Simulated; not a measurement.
# CdMgC2O6, PBE: a self-consistent calculation at fixed positions

Program: an electronic-structure code (development build), plane waves with its own PAW datasets. The cell matches entry 9000106 of the Crystallography Open Database, at 1.027 times its volume per atom.

## Input

Lengths are in Å, energies in eV and positions fractional. Keys for the starting density, mixing and convergence are left out.

```yaml
crystal:
  lattice:
    - [2.40956, 4.173477, 0.0]
    - [-2.40956, 4.173477, 0.0]
    - [0.0, -2.782318, 5.25964]
  atoms:
    - { symbol: Cd, position: [0.0, 0.0, 0.0] }
    - { symbol: Mg, position: [0.5, 0.5, 0.5] }
    - { symbol: C, position: [0.2435, 0.2435, 0.7305] }
    - { symbol: C, position: [0.7565, 0.7565, 0.2695] }
    - { symbol: O, position: [0.7618, 0.7662, 0.8367] }
    - { symbol: O, position: [0.3087, 0.7618, 0.8367] }
    - { symbol: O, position: [0.7662, 0.3087, 0.8367] }
    - { symbol: O, position: [0.2382, 0.2338, 0.1633] }
    - { symbol: O, position: [0.6913, 0.2382, 0.1633] }
    - { symbol: O, position: [0.2338, 0.6913, 0.1633] }
kpoints:
  mp_grid: { grid: [5, 5, 4], shift: [0.0, 0.0, 0.5] }
magnetization:
  spin_polarized: false
scf:
  occupations: { method: fermi_dirac }
  lower_state_search: "off"
hamiltonian:
  pseudopotentials: { kind: paw }
  xc: pbe
basis:
  ecutwfc: 420
```

## Result

- Free energy: -14048.2089 eV per cell, -1404.8209 eV per atom (its zero depends on the PAW datasets)
- Energy extrapolated to zero smearing: -14048.1248 eV per cell
- Valence electrons: 74
- k-points at the start of the run: 50
- Spin: not polarised

Electrons near each atom are the smooth valence density's integral over a sphere (radii in Å: Cd 1.40, Mg 1.40, C 1.06, O 0.95). The spheres may overlap, only waves up to 11 Å⁻¹ are summed, and the values aren't ionic charges.

| Atom | Electrons |
|---|---|
| Cd 1 | 22.51 |
| Mg 2 | 9.11 |
| C 3 | 2.80 |
| C 4 | 2.80 |
| O 5 | 5.65 |
| O 6 | 5.65 |
| O 7 | 5.65 |
| O 8 | 5.65 |
| O 9 | 5.65 |
| O 10 | 5.65 |

Long-wave Fourier components of the smooth valence density, as its integral over the cell times exp(-iG·r), in electrons:

| h k l | d, Å | Re | Im |
|---|---|---|---|
| 0 0 1 | 5.260 | 24.7 | 0.00 |
| 0 1 0 | 4.035 | 5.94 | 0.00 |
| 1 0 0 | 4.035 | 5.94 | 0.00 |
| 1 1 -1 | 4.035 | 5.94 | 0.00 |
| 0 1 -1 | 3.689 | 25.4 | 0.00 |
| 1 0 -1 | 3.689 | 25.4 | 0.00 |
| 1 1 0 | 3.689 | 25.4 | 0.00 |
| 1 1 -2 | 2.867 | 14.8 | 0.00 |
| 0 1 1 | 2.867 | 14.8 | 0.00 |
| 1 0 1 | 2.867 | 14.8 | 0.00 |
| 0 0 2 | 2.630 | 4.10 | 0.00 |
| 0 1 -2 | 2.517 | 13.5 | 0.00 |
| 1 0 -2 | 2.517 | 13.5 | 0.00 |
| 1 1 1 | 2.517 | 13.5 | 0.00 |

This state isn't known to be the ground state.
